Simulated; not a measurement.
# Cr2S8Li6, a composed functional: a self-consistent calculation at fixed positions

Program: an electronic-structure code (development build), plane waves with its own PAW datasets. The cell is a known structure type with other elements put in, then strained and with its atoms displaced. It was generated, and needn't be a real material.

## Input

Lengths are in Å, energies in eV and positions fractional. Keys for the starting density, mixing and convergence are left out.

```yaml
crystal:
  lattice:
    - [6.146616, -0.005073, -0.008441]
    - [-0.005816, 6.781019, -0.044182]
    - [-2.114265, -0.034464, 5.629375]
  atoms:
    - { symbol: Cr, position: [0.254872, 0.900265, 0.015939] }
    - { symbol: Cr, position: [0.762617, 0.158993, 0.999804] }
    - { symbol: S, position: [0.009587, 0.613979, 0.750335] }
    - { symbol: S, position: [0.431546, 0.641346, 0.238148] }
    - { symbol: S, position: [0.014293, 0.386604, 0.272767] }
    - { symbol: S, position: [0.525682, 0.409875, 0.76181] }
    - { symbol: S, position: [0.487457, 0.110451, 0.22523] }
    - { symbol: S, position: [0.989759, 0.124717, 0.77901] }
    - { symbol: S, position: [0.490676, 0.864581, 0.798379] }
    - { symbol: S, position: [0.002046, 0.888617, 0.179188] }
    - { symbol: Li, position: [0.802073, 0.581044, 0.022703] }
    - { symbol: Li, position: [0.217338, 0.403228, 0.036111] }
    - { symbol: Li, position: [0.755907, 0.816899, 0.472098] }
    - { symbol: Li, position: [0.240652, 0.232758, 0.499094] }
    - { symbol: Li, position: [0.786226, 0.443218, 0.479074] }
    - { symbol: Li, position: [0.268355, 0.51497, 0.503291] }
kpoints:
  mp_grid: { grid: [3, 3, 3], shift: [0.0, 0.0, 0.0] }
magnetization:
  spin_polarized: false
scf:
  occupations: { method: fermi_dirac }
  lower_state_search: "off"
hamiltonian:
  pseudopotentials: { kind: paw }
  xc: { exchange: slater, correlation: pbe }
basis:
  ecutwfc: 420
```

## Result

- Free energy: -14622.3979 eV per cell, -913.8999 eV per atom (its zero depends on the PAW datasets)
- Energy extrapolated to zero smearing: -14622.2246 eV per cell
- Valence electrons: 94
- k-points at the start of the run: 14
- Spin: not polarised

Electrons near each atom are the smooth valence density's integral over a sphere (radii in Å: Cr 1.40, S 1.32, Li 1.40). The spheres may overlap, only waves up to 11 Å⁻¹ are summed, and the values aren't ionic charges.

| Atom | Electrons |
|---|---|
| Cr 1 | 14.21 |
| Cr 2 | 13.50 |
| S 3 | 5.30 |
| S 4 | 5.35 |
| S 5 | 5.61 |
| S 6 | 5.33 |
| S 7 | 5.35 |
| S 8 | 5.29 |
| S 9 | 5.12 |
| S 10 | 5.37 |
| Li 11 | 3.55 |
| Li 12 | 3.54 |
| Li 13 | 2.94 |
| Li 14 | 3.65 |
| Li 15 | 3.36 |
| Li 16 | 4.32 |

Long-wave Fourier components of the smooth valence density, as its integral over the cell times exp(-iG·r), in electrons:

| h k l | d, Å | Re | Im |
|---|---|---|---|
| 0 1 0 | 6.781 | 8.37 | -2.78 |
| 1 0 0 | 5.751 | 2.96 | -2.60 |
| 0 0 1 | 5.626 | 24.5 | -2.51 |
| 1 0 -1 | 4.999 | 4.61 | 0.04 |
| 1 -1 0 | 4.399 | -13.5 | 1.06 |
| 1 1 0 | 4.373 | 10.9 | -4.04 |
| 0 1 -1 | 4.358 | 17.3 | 0.79 |
| 0 1 1 | 4.302 | 18.1 | -2.26 |
| 1 1 -1 | 4.036 | 17.0 | -5.83 |
| 1 -1 -1 | 4.012 | -16.3 | -5.41 |
| 1 0 1 | 3.458 | -2.19 | -0.09 |
| 0 2 0 | 3.390 | 3.37 | 2.35 |
| 1 -1 1 | 3.095 | -13.8 | -1.92 |
| 1 1 1 | 3.066 | 15.0 | -2.33 |

This state isn't known to be the ground state.
